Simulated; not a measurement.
# Pb, r2SCAN: a self-consistent calculation at fixed positions

Program: an electronic-structure code (development build), plane waves with its own PAW datasets. The cell matches entry 1531228 of the Crystallography Open Database, at 1.028 times its volume per atom.

## Input

Lengths are in Å, energies in eV and positions fractional. Keys for the starting density, mixing and convergence are left out.

```yaml
crystal:
  lattice:
    - [0.0, 2.498195, 2.498195]
    - [2.498195, 0.0, 2.498195]
    - [2.498195, 2.498195, 0.0]
  atoms:
    - { symbol: Pb, position: [0.0, 0.0, 0.0] }
kpoints:
  mp_grid: { grid: [6, 6, 6], shift: [0.0, 0.0, 0.0] }
magnetization:
  spin_polarized: false
scf:
  occupations: { method: methfessel_paxton, width: 0.0101 }
  lower_state_search: "off"
hamiltonian:
  pseudopotentials: { kind: paw }
  xc: r2scan
basis:
  ecutwfc: 500
```

## Result

- Free energy: -11920.7612 eV per cell, -11920.7612 eV per atom (its zero depends on the PAW datasets)
- Energy extrapolated to zero smearing: -11920.7612 eV per cell
- Valence electrons: 14
- k-points at the start of the run: 16
- Spin: not polarised

Electrons near each atom are the smooth valence density's integral over a sphere (radii in Å: Pb 1.40). The spheres may overlap, only waves up to 11 Å⁻¹ are summed, and the values aren't ionic charges.

| Atom | Electrons |
|---|---|
| Pb 1 | 11.97 |

Long-wave Fourier components of the smooth valence density, as its integral over the cell times exp(-iG·r), in electrons:

| h k l | d, Å | Re | Im |
|---|---|---|---|
| 0 0 1 | 2.885 | 7.17 | 0.00 |
| 0 1 0 | 2.885 | 7.17 | 0.00 |
| 1 0 0 | 2.885 | 7.17 | 0.00 |
| 1 1 1 | 2.885 | 7.17 | 0.00 |
| 0 1 1 | 2.498 | 5.98 | 0.00 |
| 1 0 1 | 2.498 | 5.98 | 0.00 |
| 1 1 0 | 2.498 | 5.98 | 0.00 |
| 0 1 -1 | 1.766 | 3.37 | 0.00 |
| 1 0 -1 | 1.766 | 3.37 | 0.00 |
| 1 1 2 | 1.766 | 3.37 | 0.00 |
| 1 2 1 | 1.766 | 3.37 | 0.00 |
| 1 -1 0 | 1.766 | 3.37 | 0.00 |
| 2 1 1 | 1.766 | 3.37 | 0.00 |
| 0 1 2 | 1.506 | 2.29 | 0.00 |

This state isn't known to be the ground state.
